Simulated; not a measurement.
# S6Ba2Ag2Dy2, PBE: a self-consistent calculation at fixed positions

Program: an electronic-structure code (development build), plane waves with its own PAW datasets. The cell is a known structure type with other elements put in, then strained and with its atoms displaced. It was generated, and needn't be a real material.

## Input

Lengths are in Å, energies in eV and positions fractional. Keys for the starting density, mixing and convergence are left out.

```yaml
crystal:
  lattice:
    - [0.040753, 4.16555, 0.00268]
    - [8.95243, -1.994751, 0.012273]
    - [2.002378, 0.01424, -8.582604]
  atoms:
    - { symbol: S, position: [0.475139, 0.01528, 0.493175] }
    - { symbol: S, position: [0.654076, 0.340518, 0.706468] }
    - { symbol: S, position: [0.306442, 0.631564, 0.289128] }
    - { symbol: S, position: [0.009178, 0.001538, 0.010113] }
    - { symbol: S, position: [0.36229, 0.655257, 0.850587] }
    - { symbol: S, position: [0.678349, 0.349481, 0.136076] }
    - { symbol: Ba, position: [0.143655, 0.239922, 0.432134] }
    - { symbol: Ba, position: [0.879446, 0.733953, 0.55104] }
    - { symbol: Ag, position: [0.469397, 0.027872, 0.783877] }
    - { symbol: Ag, position: [0.499676, 0.97885, 0.211136] }
    - { symbol: Dy, position: [0.189548, 0.313704, 0.921941] }
    - { symbol: Dy, position: [0.832379, 0.66682, 0.073016] }
kpoints:
  mp_grid: { grid: [5, 2, 2], shift: [0.0, 0.0, 0.0] }
magnetization:
  spin_polarized: false
scf:
  occupations: { method: fermi_dirac }
  lower_state_search: "off"
hamiltonian:
  pseudopotentials: { kind: paw }
  xc: pbe
basis:
  ecutwfc: 420
```

## Result

- Free energy: -53713.7724 eV per cell, -4476.1477 eV per atom (its zero depends on the PAW datasets)
- Energy extrapolated to zero smearing: -53712.9652 eV per cell
- Valence electrons: 134
- k-points at the start of the run: 12
- Spin: not polarised

Electrons near each atom are the smooth valence density's integral over a sphere (radii in Å: S 1.32, Ba 1.40, Ag 1.40, Dy 1.40). The spheres may overlap, only waves up to 11 Å⁻¹ are summed, and the values aren't ionic charges.

| Atom | Electrons |
|---|---|
| S 1 | 5.43 |
| S 2 | 5.29 |
| S 3 | 5.27 |
| S 4 | 5.27 |
| S 5 | 5.27 |
| S 6 | 5.30 |
| Ba 7 | 7.42 |
| Ba 8 | 7.33 |
| Ag 9 | 17.89 |
| Ag 10 | 17.90 |
| Dy 11 | 17.80 |
| Dy 12 | 17.78 |

Long-wave Fourier components of the smooth valence density, as its integral over the cell times exp(-iG·r), in electrons:

| h k l | d, Å | Re | Im |
|---|---|---|---|
| 0 1 0 | 8.740 | 16.6 | -2.91 |
| 0 0 1 | 8.586 | 29.4 | -0.55 |
| 0 1 1 | 6.960 | 7.18 | -0.13 |
| 0 1 -1 | 5.532 | -22.6 | -0.80 |
| 0 2 0 | 4.370 | 2.88 | -6.57 |
| 0 2 1 | 4.307 | -4.32 | -3.01 |
| 0 0 2 | 4.293 | -2.25 | 0.12 |
| 0 1 2 | 4.252 | 0.36 | 1.53 |
| 1 0 0 | 4.069 | -17.6 | -5.13 |
| 1 -1 0 | 4.034 | -9.24 | -7.93 |
| 1 0 1 | 3.752 | 14.6 | -2.11 |
| 1 -1 -1 | 3.728 | 9.12 | -3.27 |
| 1 0 -1 | 3.606 | -6.09 | 2.15 |
| 0 2 -1 | 3.581 | 1.52 | 3.07 |

This state isn't known to be the ground state.
